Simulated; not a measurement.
# TeClS3Ag3, PBE: a self-consistent calculation at fixed positions

Program: an electronic-structure code (development build), plane waves with its own PAW datasets. The cell is a known structure type with other elements put in, then strained and with its atoms displaced. It was generated, and needn't be a real material.

## Input

Lengths are in Å, energies in eV and positions fractional. Keys for the starting density, mixing and convergence are left out.

```yaml
crystal:
  lattice:
    - [3.752595, 2.141333, 3.583373]
    - [-3.756481, 2.246192, 3.523229]
    - [0.088869, -4.235515, 3.460134]
  atoms:
    - { symbol: Te, position: [0.257181, 0.259224, 0.267991] }
    - { symbol: Cl, position: [0.583783, 0.583243, 0.603112] }
    - { symbol: S, position: [0.963683, 0.462126, 0.958823] }
    - { symbol: S, position: [0.964625, 0.973037, 0.465744] }
    - { symbol: S, position: [0.464885, 0.9743, 0.967461] }
    - { symbol: Ag, position: [0.763625, 0.188389, 0.791604] }
    - { symbol: Ag, position: [0.776255, 0.769378, 0.195316] }
    - { symbol: Ag, position: [0.202324, 0.751914, 0.751793] }
kpoints:
  mp_grid: { grid: [3, 3, 4], shift: [0.0, 0.5, 0.5] }
magnetization:
  spin_polarized: false
scf:
  occupations: { method: fermi_dirac }
  lower_state_search: "off"
hamiltonian:
  pseudopotentials: { kind: paw }
  xc: pbe
basis:
  ecutwfc: 420
```

## Result

- Free energy: -33536.6427 eV per cell, -4192.0803 eV per atom (its zero depends on the PAW datasets)
- Energy extrapolated to zero smearing: -33536.6361 eV per cell
- Valence electrons: 98
- k-points at the start of the run: 18
- Spin: not polarised

Electrons near each atom are the smooth valence density's integral over a sphere (radii in Å: Te 1.40, Cl 1.28, S 1.32, Ag 1.40). The spheres may overlap, only waves up to 11 Å⁻¹ are summed, and the values aren't ionic charges.

| Atom | Electrons |
|---|---|
| Te 1 | 13.94 |
| Cl 2 | 6.34 |
| S 3 | 5.52 |
| S 4 | 5.51 |
| S 5 | 5.51 |
| Ag 6 | 18.44 |
| Ag 7 | 18.31 |
| Ag 8 | 18.34 |

Long-wave Fourier components of the smooth valence density, as its integral over the cell times exp(-iG·r), in electrons:

| h k l | d, Å | Re | Im |
|---|---|---|---|
| 0 1 0 | 5.575 | 7.51 | 7.89 |
| 1 0 0 | 5.546 | 8.13 | 7.87 |
| 0 0 1 | 5.420 | 8.56 | 8.50 |
| 1 1 0 | 4.140 | 1.93 | 8.28 |
| 1 0 1 | 4.114 | 2.10 | 7.99 |
| 0 1 1 | 4.018 | 1.86 | 1.16 |
| 0 1 -1 | 3.767 | 1.89 | -1.00 |
| 1 -1 0 | 3.753 | -0.26 | 1.64 |
| 1 0 -1 | 3.676 | -0.33 | 6.17 |
| 1 1 1 | 3.521 | -10.4 | 49.9 |
| 1 -1 1 | 3.134 | -13.0 | -43.9 |
| 1 1 -1 | 3.099 | -8.29 | -43.3 |
| 1 -1 -1 | 3.039 | -8.43 | 44.9 |
| 0 2 0 | 2.788 | -32.8 | -4.41 |

This state isn't known to be the ground state.
